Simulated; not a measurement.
# S2Pr2, r2SCAN +U: a self-consistent calculation at fixed positions

Program: an electronic-structure code (development build), plane waves with its own PAW datasets. The cell matches entry 1538730 of the Crystallography Open Database, at 0.983 times its volume per atom.

## Input

Lengths are in Å, energies in eV and positions fractional. Keys for the starting density, mixing and convergence are left out.

```yaml
crystal:
  lattice:
    - [2.856707, 2.856707, 5.713414]
    - [-2.856707, 2.856707, 0.0]
    - [2.856707, 2.856707, 0.0]
  atoms:
    - { symbol: S, position: [0.0, 0.5, 0.5] }
    - { symbol: S, position: [0.5, 0.0, 0.5] }
    - { symbol: Pr, position: [0.0, 0.0, 0.0], spin: 2.0 }
    - { symbol: Pr, position: [0.5, 0.5, 0.0], spin: 2.0 }
kpoints:
  mp_grid: { grid: [3, 5, 6], shift: [0.0, 0.0, 0.0] }
magnetization:
  spin_polarized: true
scf:
  occupations: { method: fermi_dirac }
hamiltonian:
  pseudopotentials: { kind: paw }
  xc: r2scan
  hubbard:
    projectors: all-electron-ortho-atomic
    sites: [{ species: Pr, l: f, u: 7.62, j: 0.49 }]
basis:
  ecutwfc: 500
```

## Result

- Free energy: -15717.8009 eV per cell, -3929.4502 eV per atom (its zero depends on the PAW datasets)
- Energy extrapolated to zero smearing: -15717.7735 eV per cell
- Valence electrons: 38
- k-points at the start of the run: 46 (the crystal's symmetry wasn't imposed)
- Spin: collinear
- Total spin moment of the cell: about 4.2 μB

Electrons near each atom are the smooth valence density's integral over a sphere (radii in Å: S 1.32, Pr 1.40). The spheres may overlap, only waves up to 11 Å⁻¹ are summed, and the values aren't ionic charges. The spin moments are the program's own, from other spheres that don't overlap.

| Atom | Electrons | Spin moment, μB |
|---|---|---|
| S 1 | 5.53 | -0.02 |
| S 2 | 5.53 | -0.02 |
| Pr 3 | 10.42 | 2.01 |
| Pr 4 | 10.42 | 2.01 |

Long-wave Fourier components of the smooth valence density, as its integral over the cell times exp(-iG·r), in electrons:

| h k l | d, Å | Re | Im |
|---|---|---|---|
| 1 1 0 | 3.299 | 6.40 | 0.00 |
| 1 -1 0 | 3.299 | 6.41 | 0.00 |
| 0 0 1 | 3.299 | 6.41 | 0.00 |
| 2 0 1 | 3.299 | 6.41 | 0.00 |
| 2 0 0 | 2.857 | 15.3 | 0.00 |
| 1 1 1 | 2.857 | 15.3 | 0.00 |
| 1 -1 1 | 2.857 | 15.3 | 0.00 |
| 0 1 1 | 2.555 | -0.04 | 0.00 |
| 2 -1 1 | 2.555 | 0.04 | 0.00 |
| 0 2 0 | 2.020 | 6.55 | 0.00 |
| 1 -1 -1 | 2.020 | 6.64 | 0.00 |
| 3 1 1 | 2.020 | 6.59 | 0.00 |
| 3 -1 1 | 2.020 | 6.64 | 0.00 |
| 1 1 -1 | 2.020 | 6.59 | 0.00 |

This state isn't known to be the ground state. An open f shell has many self-consistent states, and a run often ends in a higher one.
